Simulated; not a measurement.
# N2SbTh2, r2SCAN: a self-consistent calculation at fixed positions

Program: an electronic-structure code (development build), plane waves with its own PAW datasets. The cell matches entry 2106251 of the Crystallography Open Database, at 1.036 times its volume per atom.

## Input

Lengths are in Å, energies in eV and positions fractional. Keys for the starting density, mixing and convergence are left out.

```yaml
crystal:
  lattice:
    - [0.0, 4.097636, 0.0]
    - [4.097636, 0.0, 0.0]
    - [2.048818, 2.048818, -6.866501]
  atoms:
    - { symbol: "N", position: [0.25, 0.75, 0.5] }
    - { symbol: "N", position: [0.75, 0.25, 0.5] }
    - { symbol: Sb, position: [0.0, 0.0, 0.0] }
    - { symbol: Th, position: [0.344, 0.344, 0.312] }
    - { symbol: Th, position: [0.656, 0.656, 0.688] }
kpoints:
  mp_grid: { grid: [5, 5, 3], shift: [0.5, 0.5, 0.5] }
magnetization:
  spin_polarized: false
scf:
  occupations: { method: fermi_dirac, width: 0.053 }
  lower_state_search: "off"
hamiltonian:
  pseudopotentials: { kind: paw }
  xc: r2scan
basis:
  ecutwfc: 500
```

## Result

- Free energy: -33765.9200 eV per cell, -6753.1840 eV per atom (its zero depends on the PAW datasets)
- Energy extrapolated to zero smearing: -33765.8965 eV per cell
- Valence electrons: 49
- k-points at the start of the run: 24
- Spin: not polarised

Electrons near each atom are the smooth valence density's integral over a sphere (radii in Å: N 1.02, Sb 1.40, Th 1.40). The spheres may overlap, only waves up to 11 Å⁻¹ are summed, and the values aren't ionic charges.

| Atom | Electrons |
|---|---|
| N 1 | 4.91 |
| N 2 | 4.91 |
| Sb 3 | 13.12 |
| Th 4 | 8.55 |
| Th 5 | 8.55 |

Long-wave Fourier components of the smooth valence density, as its integral over the cell times exp(-iG·r), in electrons:

| h k l | d, Å | Re | Im |
|---|---|---|---|
| 0 0 1 | 6.867 | -3.39 | 0.00 |
| 0 1 0 | 3.927 | 4.33 | 0.00 |
| 0 1 1 | 3.927 | 4.32 | 0.00 |
| 1 0 0 | 3.927 | 4.33 | 0.00 |
| 1 0 1 | 3.927 | 4.32 | 0.00 |
| 0 0 2 | 3.433 | 10.8 | 0.00 |
| 0 1 2 | 3.053 | 16.8 | 0.00 |
| 0 1 -1 | 3.053 | 16.8 | 0.00 |
| 1 0 2 | 3.053 | 16.8 | 0.00 |
| 1 0 -1 | 3.053 | 16.8 | 0.00 |
| 1 1 1 | 2.897 | 8.87 | 0.00 |
| 1 -1 0 | 2.897 | 8.87 | 0.00 |
| 1 1 0 | 2.670 | 12.1 | 0.00 |
| 1 1 2 | 2.670 | 12.1 | 0.00 |

This state isn't known to be the ground state.
